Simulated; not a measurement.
# Bi2GeNd, PBE: a self-consistent calculation at fixed positions

Program: an electronic-structure code (development build), plane waves with its own PAW datasets. The cell is a known structure type with other elements put in, then strained and with its atoms displaced. It was generated, and needn't be a real material.

## Input

Lengths are in Å, energies in eV and positions fractional. Keys for the starting density, mixing and convergence are left out.

```yaml
crystal:
  lattice:
    - [-0.041441, 3.771187, 3.766207]
    - [3.779817, -0.058264, 3.78303]
    - [3.747714, 3.755908, -0.026162]
  atoms:
    - { symbol: Bi, position: [0.302816, 0.173411, 0.254726] }
    - { symbol: Bi, position: [0.559262, 0.486311, 0.503244] }
    - { symbol: Ge, position: [0.99486, 0.017232, 0.96196] }
    - { symbol: Nd, position: [0.761171, 0.762729, 0.748242], spin: 3.0 }
kpoints:
  mp_grid: { grid: [4, 4, 4], shift: [0.0, 0.5, 0.0] }
magnetization:
  spin_polarized: true
scf:
  occupations: { method: fermi_dirac }
hamiltonian:
  pseudopotentials: { kind: paw }
  xc: pbe
basis:
  ecutwfc: 420
```

## Result

- Free energy: -36419.5670 eV per cell, -9104.8917 eV per atom (its zero depends on the PAW datasets)
- Energy extrapolated to zero smearing: -36419.4747 eV per cell
- Valence electrons: 58
- k-points at the start of the run: 32
- Spin: collinear
- Total spin moment of the cell: about 3.6 μB

Electrons near each atom are the smooth valence density's integral over a sphere (radii in Å: Bi 1.40, Ge 1.40, Nd 1.40). The spheres may overlap, only waves up to 11 Å⁻¹ are summed, and the values aren't ionic charges. The spin moments are the program's own, from other spheres that don't overlap.

| Atom | Electrons | Spin moment, μB |
|---|---|---|
| Bi 1 | 12.83 | 0.00 |
| Bi 2 | 12.97 | 0.00 |
| Ge 3 | 12.73 | 0.03 |
| Nd 4 | 11.62 | 3.40 |

Long-wave Fourier components of the smooth valence density, as its integral over the cell times exp(-iG·r), in electrons:

| h k l | d, Å | Re | Im |
|---|---|---|---|
| 0 1 0 | 4.415 | 6.41 | -2.31 |
| 1 0 0 | 4.389 | -1.43 | 3.56 |
| 0 0 1 | 4.366 | -0.02 | 1.62 |
| 1 1 1 | 4.326 | -1.49 | 6.48 |
| 1 0 1 | 3.792 | 2.02 | 3.10 |
| 1 1 0 | 3.788 | 2.30 | -3.78 |
| 0 1 1 | 3.784 | 3.42 | -1.58 |
| 1 -1 0 | 2.705 | 25.8 | -6.83 |
| 0 1 -1 | 2.695 | 27.2 | 0.53 |
| 1 0 -1 | 2.680 | 27.6 | -6.75 |
| 1 2 1 | 2.673 | 26.7 | 1.63 |
| 2 1 1 | 2.665 | 26.3 | -5.16 |
| 1 1 2 | 2.653 | 26.9 | 1.22 |
| 1 -1 1 | 2.305 | -1.68 | 6.33 |

This state isn't known to be the ground state. An open f shell has many self-consistent states, and a run often ends in a higher one.
